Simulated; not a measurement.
# BaNiLi2As5, a composed functional: a self-consistent calculation at fixed positions

Program: an electronic-structure code (development build), plane waves with its own PAW datasets. The cell is a known structure type with other elements put in, at an estimated volume. It was generated, and needn't be a real material.

## Input

Lengths are in Å, energies in eV and positions fractional. Keys for the starting density, mixing and convergence are left out.

```yaml
crystal:
  lattice:
    - [0.0, 6.290079, 0.0]
    - [4.108096, 0.0, 0.0]
    - [2.054048, 3.14504, -6.180109]
  atoms:
    - { symbol: Ba, position: [0.0, 0.0, 0.0] }
    - { symbol: Ni, position: [0.5, 0.5, 0.0] }
    - { symbol: Li, position: [0.7029, 0.2029, 0.5942] }
    - { symbol: Li, position: [0.2971, 0.7971, 0.4058] }
    - { symbol: As, position: [0.112, 0.352, 0.296] }
    - { symbol: As, position: [0.592, 0.352, 0.296] }
    - { symbol: As, position: [0.888, 0.648, 0.704] }
    - { symbol: As, position: [0.408, 0.648, 0.704] }
    - { symbol: As, position: [0.5, 0.0, 0.0] }
kpoints:
  mp_grid: { grid: [3, 5, 3], shift: [0.0, 0.0, 0.5] }
magnetization:
  spin_polarized: false
scf:
  occupations: { method: fermi_dirac }
  lower_state_search: "off"
hamiltonian:
  pseudopotentials: { kind: paw }
  xc:
    exchange: { pbe: { weight: 1.0, kappa: 0.747, mu: 0.2785 } }
    correlation: lda
basis:
  ecutwfc: 420
```

## Result

- Free energy: -36976.1613 eV per cell, -4108.4624 eV per atom (its zero depends on the PAW datasets)
- Energy extrapolated to zero smearing: -36976.0965 eV per cell
- Valence electrons: 109
- k-points at the start of the run: 16
- Spin: not polarised

Electrons near each atom are the smooth valence density's integral over a sphere (radii in Å: Ba 1.40, Ni 1.38, Li 1.40, As 1.40). The spheres may overlap, only waves up to 11 Å⁻¹ are summed, and the values aren't ionic charges.

| Atom | Electrons |
|---|---|
| Ba 1 | 7.56 |
| Ni 2 | 18.76 |
| Li 3 | 3.13 |
| Li 4 | 3.13 |
| As 5 | 14.08 |
| As 6 | 14.08 |
| As 7 | 14.08 |
| As 8 | 14.08 |
| As 9 | 14.74 |

Long-wave Fourier components of the smooth valence density, as its integral over the cell times exp(-iG·r), in electrons:

| h k l | d, Å | Re | Im |
|---|---|---|---|
| 0 0 1 | 6.180 | 18.0 | 0.00 |
| 1 0 0 | 5.606 | -26.0 | 0.00 |
| 1 0 1 | 5.606 | -26.0 | 0.00 |
| 0 1 0 | 3.898 | -25.0 | 0.00 |
| 0 1 1 | 3.898 | -25.0 | 0.00 |
| 1 0 2 | 3.446 | -15.4 | 0.00 |
| 1 0 -1 | 3.446 | -15.4 | 0.00 |
| 1 1 1 | 3.439 | 6.56 | 0.00 |
| 1 -1 0 | 3.439 | 6.56 | 0.00 |
| 2 0 1 | 3.145 | -9.56 | 0.00 |
| 0 0 2 | 3.090 | -5.23 | 0.00 |
| 1 1 0 | 3.005 | 9.34 | 0.00 |
| 1 1 2 | 3.005 | 9.33 | 0.00 |
| 1 -1 1 | 3.005 | 9.34 | 0.00 |

This state isn't known to be the ground state.
